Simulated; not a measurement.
# Ir2Eu4Ga6, PBE: a self-consistent calculation at fixed positions

Program: an electronic-structure code (development build), plane waves with its own PAW datasets. The cell is strained, with displaced atoms. It was generated, and needn't be a real material.

## Input

Lengths are in Å, energies in eV and positions fractional. Keys for the starting density, mixing and convergence are left out.

```yaml
crystal:
  lattice:
    - [5.555454, -0.018017, -0.032734]
    - [-2.79333, 4.822621, 0.014634]
    - [-0.0501, -0.003062, 8.410266]
  atoms:
    - { symbol: Ir, position: [0.97962, 0.968975, 0.997777] }
    - { symbol: Ir, position: [0.995385, 0.986688, 0.488743] }
    - { symbol: Eu, position: [0.685084, 0.37032, 0.552147] }
    - { symbol: Eu, position: [0.332679, 0.668555, 0.043416] }
    - { symbol: Eu, position: [0.668997, 0.317522, 0.944338] }
    - { symbol: Eu, position: [0.324693, 0.656316, 0.45366] }
    - { symbol: Ga, position: [0.313613, 0.152378, 0.261281] }
    - { symbol: Ga, position: [0.181498, 0.325394, 0.752966] }
    - { symbol: Ga, position: [0.813799, 0.150377, 0.239692] }
    - { symbol: Ga, position: [0.69638, 0.867491, 0.747112] }
    - { symbol: Ga, position: [0.827187, 0.679463, 0.236469] }
    - { symbol: Ga, position: [0.180829, 0.841467, 0.743281] }
kpoints:
  mp_grid: { grid: [4, 4, 2], shift: [0.5, 0.0, 0.5] }
magnetization:
  spin_polarized: false
scf:
  occupations: { method: fermi_dirac }
  lower_state_search: "off"
hamiltonian:
  pseudopotentials: { kind: paw }
  xc: pbe
basis:
  ecutwfc: 420
```

## Result

- Free energy: -81616.5829 eV per cell, -6801.3819 eV per atom (its zero depends on the PAW datasets)
- Energy extrapolated to zero smearing: -81615.0683 eV per cell
- Valence electrons: 180
- k-points at the start of the run: 16
- Spin: not polarised

Electrons near each atom are the smooth valence density's integral over a sphere (radii in Å: Ir 1.40, Eu 1.40, Ga 1.40). The spheres may overlap, only waves up to 11 Å⁻¹ are summed, and the values aren't ionic charges.

| Atom | Electrons |
|---|---|
| Ir 1 | 16.08 |
| Ir 2 | 16.08 |
| Eu 3 | 14.93 |
| Eu 4 | 14.90 |
| Eu 5 | 14.92 |
| Eu 6 | 14.90 |
| Ga 7 | 12.28 |
| Ga 8 | 12.25 |
| Ga 9 | 12.25 |
| Ga 10 | 12.33 |
| Ga 11 | 12.38 |
| Ga 12 | 12.26 |

Long-wave Fourier components of the smooth valence density, as its integral over the cell times exp(-iG·r), in electrons:

| h k l | d, Å | Re | Im |
|---|---|---|---|
| 0 0 1 | 8.410 | 0.46 | 0.87 |
| 1 -1 0 | 4.825 | 14.1 | -1.30 |
| 0 1 0 | 4.814 | 15.4 | 4.27 |
| 1 0 0 | 4.798 | 13.9 | 2.71 |
| 0 0 2 | 4.205 | 2.53 | 0.42 |
| 1 -1 -1 | 4.203 | 1.69 | 3.90 |
| 1 0 -1 | 4.187 | -6.02 | 3.76 |
| 0 1 -1 | 4.179 | 5.40 | 1.37 |
| 0 1 1 | 4.176 | 0.49 | -1.25 |
| 1 -1 1 | 4.167 | -6.74 | 0.14 |
| 1 0 1 | 4.149 | 4.63 | 2.39 |
| 1 -1 -2 | 3.186 | -5.88 | -1.65 |
| 1 0 -2 | 3.179 | -7.16 | 1.36 |
| 0 1 -2 | 3.168 | -14.8 | 2.25 |

This state isn't known to be the ground state.
